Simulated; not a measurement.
# S7KP2Cl, r2SCAN: a self-consistent calculation at fixed positions

Program: an electronic-structure code (development build), plane waves with its own PAW datasets. The cell is a known structure type with other elements put in, then strained and with its atoms displaced. It was generated, and needn't be a real material.

## Input

Lengths are in Å, energies in eV and positions fractional. Keys for the starting density, mixing and convergence are left out.

```yaml
crystal:
  lattice:
    - [4.517187, 5.173279, 0.017795]
    - [4.466637, -5.128905, 0.032274]
    - [0.968019, 0.014019, -6.131036]
  atoms:
    - { symbol: S, position: [0.706732, 0.624375, 0.280764] }
    - { symbol: S, position: [0.378488, 0.301346, 0.7105] }
    - { symbol: S, position: [0.87733, 0.507834, 0.818576] }
    - { symbol: S, position: [0.491996, 0.116817, 0.179095] }
    - { symbol: K, position: [0.903414, 0.080587, 0.507607] }
    - { symbol: P, position: [0.97898, 0.627135, 0.070703] }
    - { symbol: P, position: [0.345954, 0.029271, 0.929073] }
    - { symbol: Cl, position: [0.498798, 0.514268, 0.006677] }
    - { symbol: S, position: [0.007831, 0.972402, 0.980134] }
    - { symbol: S, position: [0.166219, 0.512576, 0.25159] }
    - { symbol: S, position: [0.465687, 0.826421, 0.734614] }
kpoints:
  mp_grid: { grid: [3, 3, 3], shift: [0.0, 0.5, 0.0] }
magnetization:
  spin_polarized: false
scf:
  occupations: { method: fermi_dirac, width: 0.0291 }
  lower_state_search: "off"
hamiltonian:
  pseudopotentials: { kind: paw }
  xc: r2scan
basis:
  ecutwfc: 500
```

## Result

- Free energy: -10485.4641 eV per cell, -953.2240 eV per atom (its zero depends on the PAW datasets)
- Energy extrapolated to zero smearing: -10485.4541 eV per cell
- Valence electrons: 68
- k-points at the start of the run: 14
- Spin: not polarised

Electrons near each atom are the smooth valence density's integral over a sphere (radii in Å: S 1.32, K 1.40, P 1.39, Cl 1.28). The spheres may overlap, only waves up to 11 Å⁻¹ are summed, and the values aren't ionic charges.

| Atom | Electrons |
|---|---|
| S 1 | 5.21 |
| S 2 | 5.20 |
| S 3 | 5.40 |
| S 4 | 5.32 |
| K 5 | 7.80 |
| P 6 | 5.35 |
| P 7 | 5.11 |
| Cl 8 | 6.05 |
| S 9 | 5.25 |
| S 10 | 5.38 |
| S 11 | 5.22 |

Long-wave Fourier components of the smooth valence density, as its integral over the cell times exp(-iG·r), in electrons:

| h k l | d, Å | Re | Im |
|---|---|---|---|
| 1 0 0 | 6.758 | -1.84 | 0.54 |
| 0 1 0 | 6.696 | -2.41 | 0.27 |
| 0 0 1 | 6.136 | 11.6 | 0.72 |
| 1 -1 0 | 5.151 | 5.51 | -3.62 |
| 1 0 1 | 4.831 | -2.13 | -7.35 |
| 0 1 1 | 4.798 | -3.81 | 9.19 |
| 1 1 0 | 4.441 | -1.92 | 0.28 |
| 1 0 -1 | 4.301 | -6.49 | -2.09 |
| 0 1 -1 | 4.292 | -7.35 | 0.46 |
| 1 -1 1 | 3.951 | -0.06 | -11.1 |
| 1 -1 -1 | 3.939 | -0.45 | -12.0 |
| 1 1 1 | 3.886 | 2.97 | 0.91 |
| 2 0 0 | 3.379 | 12.1 | 10.7 |
| 1 1 -1 | 3.365 | -7.58 | -1.89 |

This state isn't known to be the ground state.
